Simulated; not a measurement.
# Cl8Ni2, PBE: a self-consistent calculation at fixed positions

Program: an electronic-structure code (development build), plane waves with its own PAW datasets. The cell is disordered. It was generated, and needn't be a real material.

## Input

Lengths are in Å, energies in eV and positions fractional. Keys for the starting density, mixing and convergence are left out.

```yaml
crystal:
  lattice:
    - [6.176263, 1.05521, 1.691972]
    - [-1.700172, 5.348492, 0.073305]
    - [0.963052, -0.253936, 7.582057]
  symmetry: { detect: false, time_reversal: true }
  atoms:
    - { symbol: Cl, position: [0.464627, 0.480122, 0.799027] }
    - { symbol: Cl, position: [0.659379, 0.05954, 0.78268] }
    - { symbol: Cl, position: [0.114455, 0.161732, 0.531489] }
    - { symbol: Cl, position: [0.318443, 0.209772, 0.133433] }
    - { symbol: Ni, position: [0.582669, 0.745581, 0.104748], spin: 2.0 }
    - { symbol: Ni, position: [0.956806, 0.656497, 0.7099], spin: -2.0 }
    - { symbol: Cl, position: [0.855811, 0.363216, 0.327212] }
    - { symbol: Cl, position: [0.119676, 0.74004, 0.060331] }
    - { symbol: Cl, position: [0.430175, 0.62047, 0.484275] }
    - { symbol: Cl, position: [0.015944, 0.228665, 0.930888] }
kpoints:
  mp_grid: { grid: [3, 3, 3], shift: [0.0, 0.5, 0.5] }
magnetization:
  spin_polarized: true
scf:
  occupations: { method: fermi_dirac }
  lower_state_search: standard
hamiltonian:
  pseudopotentials: { kind: paw }
  xc: pbe
basis:
  ecutwfc: 420
```

## Result

- Free energy: -20307.9411 eV per cell, -2030.7941 eV per atom (its zero depends on the PAW datasets)
- Energy extrapolated to zero smearing: -20307.6925 eV per cell
- Valence electrons: 92
- k-points at the start of the run: 14
- Spin: collinear
- Total spin moment of the cell: about -5.6 μB

Electrons near each atom are the smooth valence density's integral over a sphere (radii in Å: Cl 1.28, Ni 1.38). The spheres may overlap, only waves up to 11 Å⁻¹ are summed, and the values aren't ionic charges. The spin moments are the program's own, from other spheres that don't overlap.

| Atom | Electrons | Spin moment, μB |
|---|---|---|
| Cl 1 | 5.97 | -0.31 |
| Cl 2 | 5.98 | -0.34 |
| Cl 3 | 5.94 | -0.22 |
| Cl 4 | 5.94 | -0.21 |
| Ni 5 | 16.58 | -1.29 |
| Ni 6 | 16.56 | -1.30 |
| Cl 7 | 5.94 | -0.57 |
| Cl 8 | 5.97 | -0.50 |
| Cl 9 | 6.01 | -0.21 |
| Cl 10 | 5.96 | -0.42 |

Long-wave Fourier components of the smooth valence density, as its integral over the cell times exp(-iG·r), in electrons:

| h k l | d, Å | Re | Im |
|---|---|---|---|
| 0 0 1 | 7.095 | 12.5 | 8.74 |
| 1 0 0 | 5.980 | 3.04 | 4.54 |
| 1 0 1 | 5.734 | -13.9 | 18.5 |
| 0 1 0 | 5.565 | -12.7 | 16.1 |
| 0 1 -1 | 4.398 | 7.43 | 12.6 |
| 0 1 1 | 4.359 | 2.44 | 3.01 |
| 1 -1 0 | 4.336 | 7.03 | 6.10 |
| 1 -1 1 | 4.256 | 17.3 | 3.25 |
| 1 0 -1 | 3.915 | -7.45 | -13.2 |
| 1 1 0 | 3.855 | -11.7 | -7.97 |
| 1 1 1 | 3.773 | -27.9 | -6.38 |
| 1 0 2 | 3.711 | -8.32 | -7.51 |
| 0 0 2 | 3.548 | -5.20 | -17.8 |
| 1 -1 -1 | 3.316 | -8.78 | 12.9 |

This state isn't known to be the ground state.
